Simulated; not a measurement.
# Pt3Ho3Ge3, PBE: a self-consistent calculation at fixed positions

Program: an electronic-structure code (development build), plane waves with its own PAW datasets. The cell is a known structure type with other elements put in, at an estimated volume. It was generated, and needn't be a real material.

## Input

Lengths are in Å, energies in eV and positions fractional. Keys for the starting density, mixing and convergence are left out.

```yaml
crystal:
  lattice:
    - [7.137767, 0.0, 0.0]
    - [-3.568883, 6.181491, 0.0]
    - [0.0, 0.0, 3.816175]
  atoms:
    - { symbol: Pt, position: [0.3333, 0.6667, 0.0] }
    - { symbol: Pt, position: [0.6667, 0.3333, 0.0] }
    - { symbol: Ho, position: [0.605, 0.0, 0.5] }
    - { symbol: Ho, position: [0.395, 0.395, 0.5] }
    - { symbol: Ho, position: [0.0, 0.605, 0.5] }
    - { symbol: Pt, position: [0.0, 0.0, 0.5] }
    - { symbol: Ge, position: [0.265, 0.0, 0.0] }
    - { symbol: Ge, position: [0.735, 0.735, 0.0] }
    - { symbol: Ge, position: [0.0, 0.265, 0.0] }
kpoints:
  mp_grid: { grid: [3, 3, 5], shift: [0.0, 0.0, 0.0] }
magnetization:
  spin_polarized: false
scf:
  occupations: { method: fermi_dirac }
  lower_state_search: "off"
hamiltonian:
  pseudopotentials: { kind: paw }
  xc: pbe
basis:
  ecutwfc: 420
```

## Result

- Free energy: -84413.4122 eV per cell, -9379.2680 eV per atom (its zero depends on the PAW datasets)
- Energy extrapolated to zero smearing: -84412.4182 eV per cell
- Valence electrons: 159
- k-points at the start of the run: 12
- Spin: not polarised

Electrons near each atom are the smooth valence density's integral over a sphere (radii in Å: Pt 1.40, Ho 1.40, Ge 1.40). The spheres may overlap, only waves up to 11 Å⁻¹ are summed, and the values aren't ionic charges.

| Atom | Electrons |
|---|---|
| Pt 1 | 17.18 |
| Pt 2 | 17.18 |
| Ho 3 | 19.14 |
| Ho 4 | 19.14 |
| Ho 5 | 19.14 |
| Pt 6 | 17.15 |
| Ge 7 | 13.08 |
| Ge 8 | 13.08 |
| Ge 9 | 13.08 |

Long-wave Fourier components of the smooth valence density, as the integral over the cell of the density times exp(-iG·r), in electrons:

| h k l | d, Å | Re | Im |
|---|---|---|---|
| 0 1 0 | 6.181 | -0.54 | 0.00 |
| 1 0 0 | 6.181 | -0.54 | 0.00 |
| 1 -1 0 | 6.181 | -0.56 | 0.00 |
| 0 0 1 | 3.816 | -1.13 | 0.00 |
| 1 1 0 | 3.569 | 5.00 | 10.2 |
| 1 -2 0 | 3.569 | 5.00 | 10.2 |
| 2 -1 0 | 3.569 | 5.00 | -10.2 |
| 0 1 1 | 3.247 | -6.87 | 0.00 |
| 0 1 -1 | 3.247 | -6.87 | 0.00 |
| 1 0 1 | 3.247 | -6.87 | 0.00 |
| 1 0 -1 | 3.247 | -6.87 | 0.00 |
| 1 -1 1 | 3.247 | -6.89 | 0.00 |
| 1 -1 -1 | 3.247 | -6.89 | 0.00 |
| 0 2 0 | 3.091 | 11.2 | 0.00 |

This state isn't known to be the ground state. Spin polarisation was switched off, and a magnetic state may lie much lower.
